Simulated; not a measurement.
# FeBr2, PBEsol: a self-consistent calculation at fixed positions

Program: an electronic-structure code (development build), plane waves with its own PAW datasets. The cell matches entry 8101148 of the Crystallography Open Database, at 1.020 times its volume per atom.

## Input

Lengths are in Å, energies in eV and positions fractional. Keys for the starting density, mixing and convergence are left out.

```yaml
crystal:
  lattice:
    - [3.80110064, 0.0, 0.0]
    - [-1.90055032, 3.29185462, 0.0]
    - [0.0, 0.0, 6.26806147]
  atoms:
    - { symbol: Fe, position: [0.0, 0.0, 0.0] }
    - { symbol: Br, position: [0.6667, 0.3333, 0.2381] }
    - { symbol: Br, position: [0.3333, 0.6667, 0.7619] }
kpoints:
  mp_grid: { grid: [6, 6, 3], shift: [0.0, 0.0, 0.0] }
magnetization:
  spin_polarized: false
scf:
  occupations: { method: tetrahedron }
  lower_state_search: "off"
hamiltonian:
  pseudopotentials: { kind: paw }
  xc: pbesol
basis:
  ecutwfc: 420
```

## Result

- Free energy: -9921.4339 eV per cell, -3307.1446 eV per atom (its zero depends on the PAW datasets)
- Valence electrons: 30
- k-points at the start of the run: 34
- Spin: not polarised

Electrons near each atom are the smooth valence density's integral over a sphere (radii in Å: Fe 1.40, Br 1.40). The spheres may overlap, only waves up to 11 Å⁻¹ are summed, and the values aren't ionic charges.

| Atom | Electrons |
|---|---|
| Fe 1 | 15.20 |
| Br 2 | 5.99 |
| Br 3 | 5.99 |

Long-wave Fourier components of the smooth valence density, as its integral over the cell times exp(-iG·r), in electrons:

| h k l | d, Å | Re | Im |
|---|---|---|---|
| 0 0 1 | 6.268 | 15.5 | 0.00 |
| 0 1 0 | 3.292 | 8.67 | 0.00 |
| 1 0 0 | 3.292 | 8.67 | 0.00 |
| 1 -1 0 | 3.292 | 8.67 | 0.00 |
| 0 0 2 | 3.134 | 5.70 | 0.00 |
| 0 1 1 | 2.914 | 6.40 | 0.00 |
| 0 1 -1 | 2.914 | 15.6 | 0.00 |
| 1 0 1 | 2.914 | 15.6 | 0.00 |
| 1 0 -1 | 2.914 | 6.40 | 0.00 |
| 1 -1 1 | 2.914 | 6.40 | 0.00 |
| 1 -1 -1 | 2.914 | 15.6 | 0.00 |
| 0 1 2 | 2.270 | 10.4 | 0.00 |
| 0 1 -2 | 2.270 | 11.1 | 0.00 |
| 1 0 2 | 2.270 | 11.1 | 0.00 |

This state isn't known to be the ground state.
